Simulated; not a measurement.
# NiBaTb2O5, PBEsol +U: a self-consistent calculation at fixed positions

Program: an electronic-structure code (development build), plane waves with its own PAW datasets. The cell matches entry 2002502 of the Crystallography Open Database, at 1.026 times its volume per atom.

## Input

Lengths are in Å, energies in eV and positions fractional. Keys for the starting density, mixing and convergence are left out.

```yaml
crystal:
  lattice:
    - [0.0, 5.849769, 0.0]
    - [3.815462, 0.0, 0.0]
    - [1.907731, 2.924885, -5.752441]
  atoms:
    - { symbol: Ni, position: [0.5, 0.5, 0.0], spin: 2.0 }
    - { symbol: Ba, position: [0.0, 0.0, 0.0] }
    - { symbol: Tb, position: [0.7028, 0.2028, 0.5944], spin: 6.0 }
    - { symbol: Tb, position: [0.2972, 0.7972, 0.4056], spin: 6.0 }
    - { symbol: O, position: [0.086, 0.325, 0.35] }
    - { symbol: O, position: [0.564, 0.325, 0.35] }
    - { symbol: O, position: [0.914, 0.675, 0.65] }
    - { symbol: O, position: [0.436, 0.675, 0.65] }
    - { symbol: O, position: [0.5, 0.0, 0.0] }
kpoints:
  mp_grid: { grid: [4, 5, 3], shift: [0.0, 0.0, 0.0] }
magnetization:
  spin_polarized: true
scf:
  occupations: { method: fermi_dirac }
hamiltonian:
  pseudopotentials: { kind: paw }
  xc: pbesol
  hubbard:
    projectors: all-electron-ortho-atomic
    sites:
      - { species: Ni, l: d, u_eff: 3.45 }
      - { species: Tb, l: f, u_eff: 3.45 }
      - { species: O, l: p, u_eff: 0.0 }
    v: [{ species: [Ni, O], l: [d, p], v: 0.56, r_cut: 2.289 }]
basis:
  ecutwfc: 420
```

## Result

- Free energy: -34154.2762 eV per cell, -3794.9196 eV per atom (its zero depends on the PAW datasets)
- Energy extrapolated to zero smearing: -34154.2569 eV per cell
- Valence electrons: 96
- k-points at the start of the run: 31
- Spin: collinear
- Total spin moment of the cell: about 14.0 μB

Electrons near each atom are the smooth valence density's integral over a sphere (radii in Å: Ni 1.38, Ba 1.40, Tb 1.40, O 0.95). The spheres may overlap, only waves up to 11 Å⁻¹ are summed, and the values aren't ionic charges. The spin moments are the program's own, from other spheres that don't overlap.

| Atom | Electrons | Spin moment, μB |
|---|---|---|
| Ni 1 | 17.63 | 1.40 |
| Ba 2 | 7.31 | -0.01 |
| Tb 3 | 17.14 | 5.86 |
| Tb 4 | 17.14 | 5.86 |
| O 5 | 5.67 | 0.09 |
| O 6 | 5.67 | 0.09 |
| O 7 | 5.67 | 0.09 |
| O 8 | 5.67 | 0.09 |
| O 9 | 5.74 | 0.04 |

Long-wave Fourier components of the smooth valence density, as its integral over the cell times exp(-iG·r), in electrons:

| h k l | d, Å | Re | Im |
|---|---|---|---|
| 0 0 1 | 5.752 | -10.9 | 0.00 |
| 1 0 0 | 5.214 | -24.9 | 0.00 |
| 1 0 1 | 5.214 | -24.9 | 0.00 |
| 0 1 0 | 3.622 | -6.45 | 0.00 |
| 0 1 1 | 3.622 | -6.45 | 0.00 |
| 1 0 2 | 3.207 | 5.38 | 0.00 |
| 1 0 -1 | 3.207 | 5.38 | 0.00 |
| 1 -1 0 | 3.196 | -10.0 | 0.00 |
| 1 1 1 | 3.196 | -10.0 | 0.00 |
| 2 0 1 | 2.925 | 25.8 | 0.00 |
| 0 0 2 | 2.876 | 23.6 | 0.00 |
| 1 1 0 | 2.794 | 29.1 | 0.00 |
| 1 1 2 | 2.794 | 29.1 | 0.00 |
| 1 -1 1 | 2.794 | 29.1 | 0.00 |

This state isn't known to be the ground state. An open f shell has many self-consistent states, and a run often ends in a higher one.
